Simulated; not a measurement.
# Ge2Ag2SrSnMg2, r2SCAN: a self-consistent calculation at fixed positions

Program: an electronic-structure code (development build), plane waves with its own PAW datasets. The cell is a stack of two films. It was generated, and needn't be a real material.

## Input

Lengths are in Å, energies in eV and positions fractional. Keys for the starting density, mixing and convergence are left out.

```yaml
crystal:
  lattice:
    - [4.47015, 0.058724, -0.042852]
    - [2.297469, 4.797626, 0.061945]
    - [-0.077396, 0.141722, 8.330493]
  atoms:
    - { symbol: Ge, position: [0.11665, 0.075856, 0.47861] }
    - { symbol: Ge, position: [0.427743, 0.39502, 0.089102] }
    - { symbol: Ag, position: [0.068515, 0.094983, 0.137337] }
    - { symbol: Ag, position: [0.516497, 0.298833, 0.406863] }
    - { symbol: Sr, position: [0.735319, 0.749576, 0.290529] }
    - { symbol: Sn, position: [0.362969, 0.104756, 0.841769] }
    - { symbol: Mg, position: [0.622414, 0.479592, 0.720282] }
    - { symbol: Mg, position: [0.047729, 0.820662, 0.902087] }
kpoints:
  mp_grid: { grid: [5, 4, 2], shift: [0.0, 0.5, 0.5] }
magnetization:
  spin_polarized: false
scf:
  occupations: { method: methfessel_paxton, width: 0.0105 }
  lower_state_search: "off"
hamiltonian:
  pseudopotentials: { kind: paw }
  xc: r2scan
basis:
  ecutwfc: 500
```

## Result

- Free energy: -37259.4294 eV per cell, -4657.4287 eV per atom (its zero depends on the PAW datasets)
- Energy extrapolated to zero smearing: -37259.4294 eV per cell
- Valence electrons: 110
- k-points at the start of the run: 20
- Spin: not polarised

Electrons near each atom are the smooth valence density's integral over a sphere (radii in Å: Ge 1.40, Ag 1.40, Sr 1.40, Sn 1.40, Mg 1.40). The spheres may overlap, only waves up to 11 Å⁻¹ are summed, and the values aren't ionic charges.

| Atom | Electrons |
|---|---|
| Ge 1 | 12.93 |
| Ge 2 | 13.03 |
| Ag 3 | 18.27 |
| Ag 4 | 18.29 |
| Sr 5 | 8.13 |
| Sn 6 | 12.45 |
| Mg 7 | 8.78 |
| Mg 8 | 9.20 |

Long-wave Fourier components of the smooth valence density, as its integral over the cell times exp(-iG·r), in electrons:

| h k l | d, Å | Re | Im |
|---|---|---|---|
| 0 0 1 | 8.325 | 5.54 | -15.4 |
| 0 1 0 | 4.765 | 13.6 | -30.2 |
| 0 1 1 | 4.199 | -7.42 | 4.43 |
| 0 0 2 | 4.163 | 5.00 | 8.98 |
| 1 1 0 | 4.088 | 18.4 | -1.02 |
| 0 1 -1 | 4.075 | 13.7 | 9.43 |
| 1 0 0 | 4.005 | -8.25 | -15.5 |
| 1 1 -1 | 3.674 | -4.23 | 8.91 |
| 1 1 1 | 3.665 | 3.84 | -1.40 |
| 1 0 -1 | 3.655 | 7.60 | -6.35 |
| 1 0 1 | 3.564 | 8.21 | -13.8 |
| 0 1 2 | 3.191 | 2.62 | -3.06 |
| 0 1 -2 | 3.082 | 10.9 | -16.5 |
| 1 0 -2 | 2.934 | 7.24 | -3.55 |

This state isn't known to be the ground state.
